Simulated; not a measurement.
# BiCsF6, PBE: a self-consistent calculation at fixed positions

Program: an electronic-structure code (development build), plane waves with its own PAW datasets. The cell is a known structure type with other elements put in, at an estimated volume. It was generated, and needn't be a real material.

## Input

Lengths are in Å, energies in eV and positions fractional. Keys for the starting density, mixing and convergence are left out.

```yaml
crystal:
  lattice:
    - [3.836048, 2.214741, 2.616064]
    - [-3.836048, 2.214741, 2.616064]
    - [0.0, -4.429492, 2.616064]
  atoms:
    - { symbol: Bi, position: [0.0, 0.0, 0.0] }
    - { symbol: Cs, position: [0.5, 0.5, 0.5] }
    - { symbol: F, position: [0.716, 0.789, 0.103] }
    - { symbol: F, position: [0.103, 0.716, 0.789] }
    - { symbol: F, position: [0.789, 0.103, 0.716] }
    - { symbol: F, position: [0.284, 0.211, 0.897] }
    - { symbol: F, position: [0.897, 0.284, 0.211] }
    - { symbol: F, position: [0.211, 0.897, 0.284] }
kpoints:
  mp_grid: { grid: [4, 4, 4], shift: [0.0, 0.0, 0.0] }
magnetization:
  spin_polarized: false
scf:
  occupations: { method: fermi_dirac }
  lower_state_search: "off"
hamiltonian:
  pseudopotentials: { kind: paw }
  xc: pbe
total_charge: -2
basis:
  ecutwfc: 420
```

## Result

- Free energy: -22900.3645 eV per cell, -2862.5456 eV per atom (its zero depends on the PAW datasets)
- Energy extrapolated to zero smearing: -22900.3644 eV per cell
- Valence electrons: 68
- k-points at the start of the run: 14
- Spin: not polarised

Electrons near each atom are the smooth valence density's integral over a sphere (radii in Å: Bi 1.40, Cs 1.40, F 0.96). The spheres may overlap, only waves up to 11 Å⁻¹ are summed, and the values aren't ionic charges.

| Atom | Electrons |
|---|---|
| Bi 1 | 14.81 |
| Cs 2 | 6.82 |
| F 3 | 6.87 |
| F 4 | 6.87 |
| F 5 | 6.87 |
| F 6 | 6.87 |
| F 7 | 6.87 |
| F 8 | 6.87 |

Long-wave Fourier components of the smooth valence density, as its integral over the cell times exp(-iG·r), in electrons:

| h k l | d, Å | Re | Im |
|---|---|---|---|
| 0 0 1 | 5.071 | 16.4 | 0.00 |
| 1 0 0 | 5.071 | 16.4 | 0.00 |
| 0 1 0 | 5.071 | 16.4 | 0.00 |
| 0 1 -1 | 3.836 | 11.0 | 0.00 |
| 1 0 -1 | 3.836 | 11.0 | 0.00 |
| 1 -1 0 | 3.836 | 11.0 | 0.00 |
| 0 1 1 | 3.379 | 14.9 | 0.00 |
| 1 0 1 | 3.379 | 14.9 | 0.00 |
| 1 1 0 | 3.379 | 14.9 | 0.00 |
| 1 1 -1 | 3.059 | 11.9 | 0.00 |
| 1 -1 1 | 3.059 | 11.9 | 0.00 |
| 1 -1 -1 | 3.059 | 11.9 | 0.00 |
| 1 1 1 | 2.616 | -19.3 | 0.00 |
| 0 0 2 | 2.535 | -6.64 | 0.00 |

This state isn't known to be the ground state.
